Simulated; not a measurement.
# Fe2C2O6, PBE +U: a self-consistent calculation at fixed positions

Program: an electronic-structure code (development build), plane waves with its own PAW datasets. The cell matches entry 9014204 of the Crystallography Open Database, at 1.048 times its volume per atom.

## Input

Lengths are in Å, energies in eV and positions fractional. Keys for the starting density, mixing and convergence are left out.

```yaml
crystal:
  lattice:
    - [2.21334524, 1.2778793, 4.27297524]
    - [-2.21334524, 1.2778793, 4.27297524]
    - [0.0, -2.55574843, 4.27297524]
  atoms:
    - { symbol: Fe, position: [0.0, 0.0, 0.0], spin: 4.0 }
    - { symbol: Fe, position: [0.5, 0.5, 0.5], spin: -4.0 }
    - { symbol: C, position: [0.25, 0.25, 0.25] }
    - { symbol: C, position: [0.75, 0.75, 0.75] }
    - { symbol: O, position: [0.5401, 0.9599, 0.25] }
    - { symbol: O, position: [0.25, 0.5401, 0.9599] }
    - { symbol: O, position: [0.9599, 0.25, 0.5401] }
    - { symbol: O, position: [0.4599, 0.0401, 0.75] }
    - { symbol: O, position: [0.75, 0.4599, 0.0401] }
    - { symbol: O, position: [0.0401, 0.75, 0.4599] }
kpoints:
  mp_grid: { grid: [5, 5, 5], shift: [0.0, 0.0, 0.0] }
magnetization:
  spin_polarized: true
scf:
  occupations: { method: cold, width: 0.0247 }
hamiltonian:
  pseudopotentials: { kind: paw }
  xc: pbe
  hubbard:
    projectors: all-electron-ortho-atomic
    sites: [{ species: Fe, l: d, u: 4.4, j: 0.81 }]
basis:
  ecutwfc: 420
```

## Result

- Free energy: -12859.2349 eV per cell, -1285.9235 eV per atom (its zero depends on the PAW datasets)
- Energy extrapolated to zero smearing: -12859.2349 eV per cell
- Valence electrons: 76
- k-points at the start of the run: 63 (the crystal's symmetry wasn't imposed)
- Spin: collinear
- Total spin moment of the cell: about 0.0 μB

Electrons near each atom are the smooth valence density's integral over a sphere (radii in Å: Fe 1.40, C 1.06, O 0.95). The spheres may overlap, only waves up to 11 Å⁻¹ are summed, and the values aren't ionic charges. The spin moments are the program's own, from other spheres that don't overlap.

| Atom | Electrons | Spin moment, μB |
|---|---|---|
| Fe 1 | 17.07 | -0.01 |
| Fe 2 | 17.07 | 0.01 |
| C 3 | 6.02 | 0.00 |
| C 4 | 6.02 | 0.00 |
| O 5 | 6.10 | -0.01 |
| O 6 | 6.10 | 0.01 |
| O 7 | 6.10 | 0.00 |
| O 8 | 6.10 | -0.01 |
| O 9 | 6.10 | 0.01 |
| O 10 | 6.10 | 0.00 |

Long-wave Fourier components of the smooth valence density, as its integral over the cell times exp(-iG·r), in electrons:

| h k l | d, Å | Re | Im |
|---|---|---|---|
| 1 1 0 | 3.290 | 14.8 | 0.00 |
| 0 1 1 | 3.290 | 14.8 | 0.00 |
| 1 0 1 | 3.290 | 14.8 | 0.00 |
| 2 1 1 | 2.459 | 27.1 | 0.00 |
| 1 2 1 | 2.459 | 27.1 | 0.00 |
| 1 1 2 | 2.459 | 27.1 | 0.00 |
| 0 1 -1 | 2.213 | 11.7 | 0.00 |
| 1 0 -1 | 2.213 | 11.7 | 0.00 |
| 1 -1 0 | 2.213 | 11.7 | 0.00 |
| 2 2 2 | 2.136 | -4.41 | 0.00 |
| 1 2 0 | 1.965 | -14.4 | 0.00 |
| 2 1 0 | 1.965 | 14.4 | 0.00 |
| 2 0 1 | 1.965 | -14.4 | 0.00 |
| 0 2 1 | 1.965 | 14.4 | 0.00 |

This state isn't known to be the ground state.
